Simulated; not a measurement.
# TlSc3B, a composed functional: a self-consistent calculation at fixed positions

Program: an electronic-structure code (development build), plane waves with its own PAW datasets. The cell matches entry 1511325 of the Crystallography Open Database, at 0.989 times its volume per atom.

## Input

Lengths are in Å, energies in eV and positions fractional. Keys for the starting density, mixing and convergence are left out.

```yaml
crystal:
  lattice:
    - [4.502838, 0.0, 0.0]
    - [0.0, 4.502838, 0.0]
    - [0.0, 0.0, 4.502838]
  atoms:
    - { symbol: Tl, position: [0.0, 0.0, 0.0] }
    - { symbol: Sc, position: [0.0, 0.5, 0.5] }
    - { symbol: Sc, position: [0.5, 0.0, 0.5] }
    - { symbol: Sc, position: [0.5, 0.5, 0.0] }
    - { symbol: B, position: [0.5, 0.5, 0.5] }
kpoints:
  mp_grid: { grid: [4, 4, 4], shift: [0.5, 0.5, 0.5] }
magnetization:
  spin_polarized: false
scf:
  occupations: { method: fermi_dirac }
  lower_state_search: "off"
hamiltonian:
  pseudopotentials: { kind: paw }
  xc: { exchange: rpw86, correlation: pbe }
basis:
  ecutwfc: 420
```

## Result

- Free energy: -18153.7767 eV per cell, -3630.7553 eV per atom (its zero depends on the PAW datasets)
- Energy extrapolated to zero smearing: -18153.7111 eV per cell
- Valence electrons: 49
- k-points at the start of the run: 4
- Spin: not polarised

Electrons near each atom are the smooth valence density's integral over a sphere (radii in Å: Tl 1.40, Sc 1.40, B 1.15). The spheres may overlap, only waves up to 11 Å⁻¹ are summed, and the values aren't ionic charges.

| Atom | Electrons |
|---|---|
| Tl 1 | 11.49 |
| Sc 2 | 9.75 |
| Sc 3 | 9.75 |
| Sc 4 | 9.75 |
| B 5 | 3.12 |

Long-wave Fourier components of the smooth valence density, as its integral over the cell times exp(-iG·r), in electrons:

| h k l | d, Å | Re | Im |
|---|---|---|---|
| 0 0 1 | 4.503 | -1.03 | 0.00 |
| 0 1 0 | 4.503 | -1.03 | 0.00 |
| 1 0 0 | 4.503 | -1.03 | 0.00 |
| 0 1 1 | 3.184 | 2.48 | 0.00 |
| 0 1 -1 | 3.184 | 2.48 | 0.00 |
| 1 0 1 | 3.184 | 2.48 | 0.00 |
| 1 0 -1 | 3.184 | 2.48 | 0.00 |
| 1 1 0 | 3.184 | 2.48 | 0.00 |
| 1 -1 0 | 3.184 | 2.48 | 0.00 |
| 1 1 1 | 2.600 | 21.2 | 0.00 |
| 1 1 -1 | 2.600 | 21.2 | 0.00 |
| 1 -1 1 | 2.600 | 21.2 | 0.00 |
| 1 -1 -1 | 2.600 | 21.2 | 0.00 |
| 0 0 2 | 2.251 | 19.6 | 0.00 |

This state isn't known to be the ground state.
